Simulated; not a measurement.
# ErCd2Pd, a composed functional: a self-consistent calculation at fixed positions

Program: an electronic-structure code (development build), plane waves with its own PAW datasets. The cell is a known structure type with other elements put in, then strained and with its atoms displaced. It was generated, and needn't be a real material.

## Input

Lengths are in Å, energies in eV and positions fractional. Keys for the starting density, mixing and convergence are left out.

```yaml
crystal:
  lattice:
    - [-0.007129, 3.490384, 3.371792]
    - [3.206941, 0.058094, 3.30657]
    - [3.275736, 3.493957, -0.010702]
  atoms:
    - { symbol: Er, position: [0.969148, 0.993169, 0.067955] }
    - { symbol: Cd, position: [0.242311, 0.304345, 0.266999] }
    - { symbol: Cd, position: [0.752171, 0.818693, 0.707906] }
    - { symbol: Pd, position: [0.516201, 0.571073, 0.485223] }
kpoints:
  mp_grid: { grid: [5, 5, 5], shift: [0.0, 0.5, 0.0] }
magnetization:
  spin_polarized: false
scf:
  occupations: { method: fermi_dirac }
  lower_state_search: standard
hamiltonian:
  pseudopotentials: { kind: paw }
  xc: { exchange: r2scan, correlation: pbe }
basis:
  ecutwfc: 500
```

## Result

- Free energy: -35615.9394 eV per cell, -8903.9848 eV per atom (its zero depends on the PAW datasets)
- Energy extrapolated to zero smearing: -35615.7363 eV per cell
- Valence electrons: 80
- k-points at the start of the run: 63
- Spin: not polarised

Electrons near each atom are the smooth valence density's integral over a sphere (radii in Å: Er 1.40, Cd 1.40, Pd 1.40). The spheres may overlap, only waves up to 11 Å⁻¹ are summed, and the values aren't ionic charges.

| Atom | Electrons |
|---|---|
| Er 1 | 20.23 |
| Cd 2 | 18.99 |
| Cd 3 | 19.01 |
| Pd 4 | 17.34 |

Long-wave Fourier components of the smooth valence density, as its integral over the cell times exp(-iG·r), in electrons:

| h k l | d, Å | Re | Im |
|---|---|---|---|
| 0 0 1 | 3.899 | -4.30 | -8.73 |
| 1 0 0 | 3.892 | 3.63 | 4.67 |
| 1 1 1 | 3.877 | 7.29 | 1.96 |
| 0 1 0 | 3.791 | 5.49 | 6.12 |
| 1 0 1 | 3.462 | -0.57 | -6.59 |
| 1 1 0 | 3.344 | -0.93 | 7.44 |
| 0 1 1 | 3.244 | -0.96 | -1.53 |
| 2 1 1 | 2.425 | 42.2 | -11.1 |
| 1 1 2 | 2.390 | 39.6 | -14.9 |
| 0 1 -1 | 2.386 | 38.3 | -9.02 |
| 1 0 -1 | 2.356 | 40.3 | 3.92 |
| 1 -1 0 | 2.345 | 40.7 | 13.5 |
| 1 2 1 | 2.302 | 34.0 | -22.2 |
| 2 1 2 | 2.084 | -2.16 | 0.05 |

This state isn't known to be the ground state.
